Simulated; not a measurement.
# Ir3ScB, HSE06: a self-consistent calculation at fixed positions

Program: an electronic-structure code (development build), plane waves with its own PAW datasets. The cell is strained, with displaced atoms. It was generated, and needn't be a real material.

## Input

Lengths are in Å, energies in eV and positions fractional. Keys for the starting density, mixing and convergence are left out.

```yaml
crystal:
  lattice:
    - [4.010261, -0.04013, -0.02122]
    - [-0.04013, 4.059366, -0.055589]
    - [-0.02122, -0.055589, 3.993932]
  atoms:
    - { symbol: Ir, position: [0.008797, 0.500158, 0.512369], spin: 1.0 }
    - { symbol: Ir, position: [0.502619, 0.010543, 0.499298], spin: 1.0 }
    - { symbol: Ir, position: [0.502287, 0.499763, 0.002132], spin: 1.0 }
    - { symbol: Sc, position: [0.995759, 0.021424, 0.999571], spin: 0.0 }
    - { symbol: B, position: [0.50596, 0.503397, 0.488314], spin: 0.0 }
kpoints:
  mp_grid: { grid: [3, 3, 3], shift: [0, 0, 0] }
magnetization:
  spin_polarized: true
scf:
  occupations: { method: gaussian, width: 0.2541 }
hamiltonian:
  pseudopotentials: { kind: paw }
  xc: hse06
basis:
  ecutwfc: 420
```

## Result

The hybrid ran on the mesh above. Its free energy and density were then corrected to a 5×5×5 mesh, by adding the change that a PBE run showed between the two meshes.

- Free energy: -38106.5064 eV per cell, -7621.3013 eV per atom (its zero depends on the PAW datasets)
- Valence electrons: 65
- k-points at the start of the run: 14
- Spin: collinear, with every site's spin moment under 0.01 μB

Electrons near each atom are the smooth valence density's integral over a sphere (radii in Å: Ir 1.40, Sc 1.40, B 1.15). The spheres may overlap, only waves up to 11 Å⁻¹ are summed, and the values aren't ionic charges.

| Atom | Electrons |
|---|---|
| Ir 1 | 16.48 |
| Ir 2 | 16.45 |
| Ir 3 | 16.51 |
| Sc 4 | 9.74 |
| B 5 | 4.30 |

Long-wave Fourier components of the smooth valence density, as its integral over the cell times exp(-iG·r), in electrons:

| h k l | d, Å | Re | Im |
|---|---|---|---|
| 0 1 0 | 4.058 | -6.74 | -1.87 |
| 1 0 0 | 4.010 | -6.61 | -0.02 |
| 0 0 1 | 3.993 | -6.53 | 0.62 |
| 0 1 -1 | 2.886 | -2.34 | 0.29 |
| 1 -1 0 | 2.881 | -2.32 | 0.85 |
| 1 0 -1 | 2.845 | -2.25 | -0.41 |
| 1 1 0 | 2.824 | -2.22 | 0.47 |
| 1 0 1 | 2.814 | -2.13 | 1.63 |
| 0 1 1 | 2.807 | -2.28 | -0.74 |
| 1 -1 1 | 2.349 | 26.0 | -0.05 |
| 1 1 -1 | 2.335 | 25.9 | -0.90 |
| 1 -1 -1 | 2.323 | 25.7 | 1.34 |
| 1 1 1 | 2.276 | 24.9 | -2.21 |
| 0 2 0 | 2.029 | 21.9 | -1.88 |

This state isn't known to be the ground state.
